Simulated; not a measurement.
# Br4Au4Ru2Si2Gd2, PBE: a self-consistent calculation at fixed positions

Program: an electronic-structure code (development build), plane waves with its own PAW datasets. The cell is a stack of two films. It was generated, and needn't be a real material.

## Input

Lengths are in Å, energies in eV and positions fractional. Keys for the starting density, mixing and convergence are left out.

```yaml
crystal:
  lattice:
    - [4.202798, 0.020631, 0.047243]
    - [0.047428, 9.789823, -0.154384]
    - [0.10029, -0.142561, 9.222725]
  atoms:
    - { symbol: Br, position: [0.220581, 0.549536, 0.103605] }
    - { symbol: Br, position: [0.226561, 0.988384, 0.38812] }
    - { symbol: Br, position: [0.71837, 0.663417, 0.512569] }
    - { symbol: Br, position: [0.726998, 0.223738, 0.200878] }
    - { symbol: Au, position: [0.973452, 0.333359, 0.4499] }
    - { symbol: Au, position: [0.981732, 0.832122, 0.445838] }
    - { symbol: Au, position: [0.468924, 0.381079, 0.159497] }
    - { symbol: Au, position: [0.491696, 0.881443, 0.152603] }
    - { symbol: Ru, position: [0.749001, 0.777931, 0.904163] }
    - { symbol: Ru, position: [0.223884, 0.777534, 0.742451] }
    - { symbol: Si, position: [0.753904, 0.947102, 0.747747] }
    - { symbol: Si, position: [0.236522, 0.59552, 0.888374] }
    - { symbol: Gd, position: [0.674376, 0.456086, 0.756122] }
    - { symbol: Gd, position: [0.231288, 0.083615, 0.904161] }
kpoints:
  mp_grid: { grid: [4, 2, 2], shift: [0.0, 0.5, 0.5] }
magnetization:
  spin_polarized: false
scf:
  occupations: { method: fermi_dirac }
  lower_state_search: "off"
hamiltonian:
  pseudopotentials: { kind: paw }
  xc: pbe
basis:
  ecutwfc: 420
```

## Result

- Free energy: -95397.4695 eV per cell, -6814.1050 eV per atom (its zero depends on the PAW datasets)
- Energy extrapolated to zero smearing: -95396.4824 eV per cell
- Valence electrons: 180
- k-points at the start of the run: 8
- Spin: not polarised

Electrons near each atom are the smooth valence density's integral over a sphere (radii in Å: Br 1.40, Au 1.40, Ru 1.40, Si 1.40, Gd 1.40). The spheres may overlap, only waves up to 11 Å⁻¹ are summed, and the values aren't ionic charges.

| Atom | Electrons |
|---|---|
| Br 1 | 7.05 |
| Br 2 | 7.19 |
| Br 3 | 6.58 |
| Br 4 | 7.21 |
| Au 5 | 17.70 |
| Au 6 | 18.79 |
| Au 7 | 18.90 |
| Au 8 | 17.76 |
| Ru 9 | 15.21 |
| Ru 10 | 15.18 |
| Si 11 | 3.50 |
| Si 12 | 4.10 |
| Gd 13 | 15.87 |
| Gd 14 | 15.79 |

Long-wave Fourier components of the smooth valence density, as its integral over the cell times exp(-iG·r), in electrons:

| h k l | d, Å | Re | Im |
|---|---|---|---|
| 0 1 0 | 9.786 | 2.06 | 21.8 |
| 0 0 1 | 9.218 | 10.4 | 0.65 |
| 0 1 -1 | 6.817 | 25.9 | 4.55 |
| 0 1 1 | 6.607 | -14.1 | -2.92 |
| 0 2 0 | 4.893 | -13.8 | 53.3 |
| 0 0 2 | 4.609 | -3.36 | 14.1 |
| 0 2 -1 | 4.379 | -10.2 | -15.5 |
| 0 2 1 | 4.267 | 36.8 | -13.1 |
| 0 1 -2 | 4.221 | 16.6 | -16.9 |
| 1 0 0 | 4.202 | -2.35 | -0.63 |
| 0 1 2 | 4.120 | 4.30 | 18.3 |
| 1 1 0 | 3.876 | 5.27 | -16.1 |
| 1 0 1 | 3.856 | -43.0 | 1.34 |
| 1 -1 0 | 3.847 | 8.33 | -21.3 |

This state isn't known to be the ground state.
